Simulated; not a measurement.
# Cu2Bi4S8K2, r2SCAN: a self-consistent calculation at fixed positions

Program: an electronic-structure code (development build), plane waves with its own PAW datasets. The cell matches entry 1527007 of the Crystallography Open Database, at 0.978 times its volume per atom.

## Input

Lengths are in Å, energies in eV and positions fractional. Keys for the starting density, mixing and convergence are left out.

```yaml
crystal:
  lattice:
    - [1.99855023, 6.83337142, 0.0]
    - [1.99855023, -6.83337142, 0.0]
    - [0.0, 0.0, -14.15207597]
  atoms:
    - { symbol: Cu, position: [0.1484, 0.8516, 0.5202] }
    - { symbol: Cu, position: [0.8516, 0.1484, 0.0202] }
    - { symbol: Bi, position: [0.38567, 0.61433, 0.82351] }
    - { symbol: Bi, position: [0.61433, 0.38567, 0.32351] }
    - { symbol: S, position: [0.2556, 0.7444, 0.368] }
    - { symbol: S, position: [0.7444, 0.2556, 0.868] }
    - { symbol: S, position: [0.2681, 0.7319, 0.637] }
    - { symbol: S, position: [0.7319, 0.2681, 0.137] }
    - { symbol: Bi, position: [0.65449, 0.34551, 0.70689] }
    - { symbol: Bi, position: [0.34551, 0.65449, 0.20689] }
    - { symbol: S, position: [0.0168, 0.9832, 0.7745] }
    - { symbol: S, position: [0.9832, 0.0168, 0.2745] }
    - { symbol: K, position: [0.1122, 0.8878, 0.9955] }
    - { symbol: K, position: [0.8878, 0.1122, 0.4955] }
    - { symbol: S, position: [0.4318, 0.5682, 0.0001] }
    - { symbol: S, position: [0.5682, 0.4318, 0.5001] }
kpoints:
  mp_grid: { grid: [5, 5, 2], shift: [0.0, 0.0, 0.0] }
magnetization:
  spin_polarized: false
scf:
  occupations: { method: fermi_dirac }
  lower_state_search: "off"
hamiltonian:
  pseudopotentials: { kind: paw }
  xc: r2scan
basis:
  ecutwfc: 500
```

## Result

- Free energy: -73248.4181 eV per cell, -4578.0261 eV per atom (its zero depends on the PAW datasets)
- Energy extrapolated to zero smearing: -73248.4164 eV per cell
- Valence electrons: 164
- k-points at the start of the run: 18
- Spin: not polarised

Electrons near each atom are the smooth valence density's integral over a sphere (radii in Å: Cu 1.40, Bi 1.40, S 1.32, K 1.40). The spheres may overlap, only waves up to 11 Å⁻¹ are summed, and the values aren't ionic charges.

| Atom | Electrons |
|---|---|
| Cu 1 | 18.66 |
| Cu 2 | 18.66 |
| Bi 3 | 12.65 |
| Bi 4 | 12.65 |
| S 5 | 5.36 |
| S 6 | 5.36 |
| S 7 | 5.36 |
| S 8 | 5.36 |
| Bi 9 | 12.67 |
| Bi 10 | 12.67 |
| S 11 | 5.30 |
| S 12 | 5.30 |
| K 13 | 7.84 |
| K 14 | 7.84 |
| S 15 | 5.44 |
| S 16 | 5.44 |

Long-wave Fourier components of the smooth valence density, as its integral over the cell times exp(-iG·r), in electrons:

| h k l | d, Å | Re | Im |
|---|---|---|---|
| 0 0 2 | 7.076 | 10.6 | 2.43 |
| 1 -1 0 | 6.833 | -17.2 | 0.00 |
| 1 -1 1 | 6.154 | 5.87 | 41.1 |
| 1 -1 -1 | 6.154 | -5.87 | 41.1 |
| 1 -1 2 | 4.915 | -2.51 | 11.6 |
| 1 -1 -2 | 4.915 | -2.51 | -11.6 |
| 1 -1 3 | 3.882 | 1.64 | -7.59 |
| 1 -1 -3 | 3.882 | -1.64 | -7.59 |
| 0 1 0 | 3.836 | 2.31 | 0.00 |
| 1 0 0 | 3.836 | 2.31 | 0.00 |
| 0 1 1 | 3.703 | -0.45 | -14.1 |
| 0 1 -1 | 3.703 | 0.45 | -14.1 |
| 1 0 1 | 3.703 | 0.45 | 14.1 |
| 1 0 -1 | 3.703 | -0.45 | 14.1 |

This state isn't known to be the ground state.
